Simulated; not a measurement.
# InNTb3, LDA +U: a self-consistent calculation at fixed positions

Program: an electronic-structure code (development build), plane waves with its own PAW datasets. The cell is a known structure type with other elements put in, at an estimated volume. It was generated, and needn't be a real material.

## Input

Lengths are in Å, energies in eV and positions fractional. Keys for the starting density, mixing and convergence are left out.

```yaml
crystal:
  lattice:
    - [4.90102679, 0.0, 0.0]
    - [0.0, 4.90102679, 0.0]
    - [0.0, 0.0, 4.90102679]
  atoms:
    - { symbol: In, position: [0.0, 0.0, 0.0], spin: 0.0 }
    - { symbol: "N", position: [0.5, 0.5, 0.5], spin: 0.0 }
    - { symbol: Tb, position: [0.5, 0.5, 0.0], spin: 6.0 }
    - { symbol: Tb, position: [0.0, 0.5, 0.5], spin: 6.0 }
    - { symbol: Tb, position: [0.5, 0.0, 0.5], spin: 6.0 }
kpoints:
  mp_grid: { grid: [4, 4, 4], shift: [0.0, 0.0, 0.0] }
magnetization:
  spin_polarized: true
scf:
  occupations: { method: tetrahedron }
hamiltonian:
  pseudopotentials: { kind: paw }
  xc: lda
  hubbard:
    projectors: all-electron-ortho-atomic
    sites: [{ species: Tb, l: f, u_eff: 4.07 }]
basis:
  ecutwfc: 420
```

## Result

- Free energy: -35035.7990 eV per cell, -7007.1598 eV per atom (its zero depends on the PAW datasets)
- Valence electrons: 75
- k-points at the start of the run: 10
- Spin: collinear
- Total spin moment of the cell: about 18.4 μB

Electrons near each atom are the smooth valence density's integral over a sphere (radii in Å: In 1.40, N 1.02, Tb 1.40). The spheres may overlap, only waves up to 11 Å⁻¹ are summed, and the values aren't ionic charges. The spin moments are the program's own, from other spheres that don't overlap.

| Atom | Electrons | Spin moment, μB |
|---|---|---|
| In 1 | 11.53 | -0.07 |
| N 2 | 4.79 | -0.07 |
| Tb 3 | 16.75 | 5.98 |
| Tb 4 | 16.75 | 5.98 |
| Tb 5 | 16.75 | 5.98 |

Long-wave Fourier components of the smooth valence density, as its integral over the cell times exp(-iG·r), in electrons:

| h k l | d, Å | Re | Im |
|---|---|---|---|
| 0 0 1 | 4.901 | -9.18 | 0.00 |
| 0 1 0 | 4.901 | -9.18 | 0.00 |
| 1 0 0 | 4.901 | -9.18 | 0.00 |
| 0 1 1 | 3.466 | -0.33 | 0.00 |
| 0 1 -1 | 3.466 | -0.33 | 0.00 |
| 1 0 1 | 3.466 | -0.33 | 0.00 |
| 1 0 -1 | 3.466 | -0.33 | 0.00 |
| 1 1 0 | 3.466 | -0.33 | 0.00 |
| 1 -1 0 | 3.466 | -0.33 | 0.00 |
| 1 1 1 | 2.830 | 36.6 | 0.00 |
| 1 1 -1 | 2.830 | 36.6 | 0.00 |
| 1 -1 1 | 2.830 | 36.6 | 0.00 |
| 1 -1 -1 | 2.830 | 36.6 | 0.00 |
| 0 0 2 | 2.450 | 37.7 | 0.00 |

This state isn't known to be the ground state. An open f shell has many self-consistent states, and a run often ends in a higher one.
